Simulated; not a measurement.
# ZnFeSb, PBE: a self-consistent calculation at fixed positions

Program: an electronic-structure code (development build), plane waves with its own PAW datasets. The cell is strained, with displaced atoms. It was generated, and needn't be a real material.

## Input

Lengths are in Å, energies in eV and positions fractional. Keys for the starting density, mixing and convergence are left out.

```yaml
crystal:
  lattice:
    - [0.060721, 2.820838, 2.821572]
    - [2.826605, 0.068842, 2.813452]
    - [2.829774, 2.815887, 0.065672]
  atoms:
    - { symbol: Zn, position: [0.766271, 0.728686, 0.735695] }
    - { symbol: Fe, position: [0.225981, 0.239713, 0.282574], spin: 4, spin_axis: [1.0, 0.0, 0.0] }
    - { symbol: Sb, position: [0.010913, 0.967094, 0.006412] }
kpoints:
  mp_grid: { grid: [6, 6, 6], shift: [0.5, 0.0, 0.5] }
magnetization:
  noncollinear: true
  spin_orbit: false
  spin_spiral: { q: [0.0, 0.0, 0.0] }
scf:
  occupations: { method: cold, width: 0.0111 }
hamiltonian:
  pseudopotentials: { kind: paw }
  xc: pbe
basis:
  ecutwfc: 420
```

## Result

- Free energy: -14280.8716 eV per cell, -4760.2905 eV per atom (its zero depends on the PAW datasets)
- Energy extrapolated to zero smearing: -14280.8716 eV per cell
- Valence electrons: 43
- k-points at the start of the run: 108
- Spin: spinor wavefunctions

Electrons near each atom are the smooth valence density's integral over a sphere (radii in Å: Zn 1.40, Fe 1.40, Sb 1.40). The spheres may overlap, only waves up to 11 Å⁻¹ are summed, and the values aren't ionic charges. The spin moments are the program's own, under a smooth weight round each atom that overlaps its neighbours', so an atom can show some of a neighbour's spin and they needn't add up to the total. Each is in the spiral's frame at its atom.

| Atom | Electrons | Spin moment (x, y, z), μB |
|---|---|---|
| Zn 1 | 11.96 | 0.01, 0.00, 0.00 |
| Fe 2 | 16.29 | 0.61, 0.00, 0.00 |
| Sb 3 | 13.94 | 0.01, 0.00, 0.00 |

Long-wave Fourier components of the smooth valence density, as its integral over the cell times exp(-iG·r), in electrons:

| h k l | d, Å | Re | Im |
|---|---|---|---|
| 1 1 1 | 3.295 | 10.5 | 4.30 |
| 1 0 0 | 3.201 | 12.0 | -3.80 |
| 0 0 1 | 3.194 | 6.07 | -3.41 |
| 0 1 0 | 3.189 | 8.71 | -1.38 |
| 0 1 1 | 2.797 | -10.5 | 1.17 |
| 1 1 0 | 2.784 | -10.5 | -1.46 |
| 1 0 1 | 2.783 | -10.8 | -0.22 |
| 1 1 2 | 1.995 | 20.2 | 0.04 |
| 2 1 1 | 1.994 | 20.5 | 1.65 |
| 1 2 1 | 1.993 | 20.0 | 3.97 |
| 1 0 -1 | 1.953 | 19.5 | 1.52 |
| 1 -1 0 | 1.951 | 19.7 | -2.28 |
| 0 1 -1 | 1.943 | 19.5 | 3.82 |
| 1 2 2 | 1.709 | 1.75 | -0.62 |

This state isn't known to be the ground state.
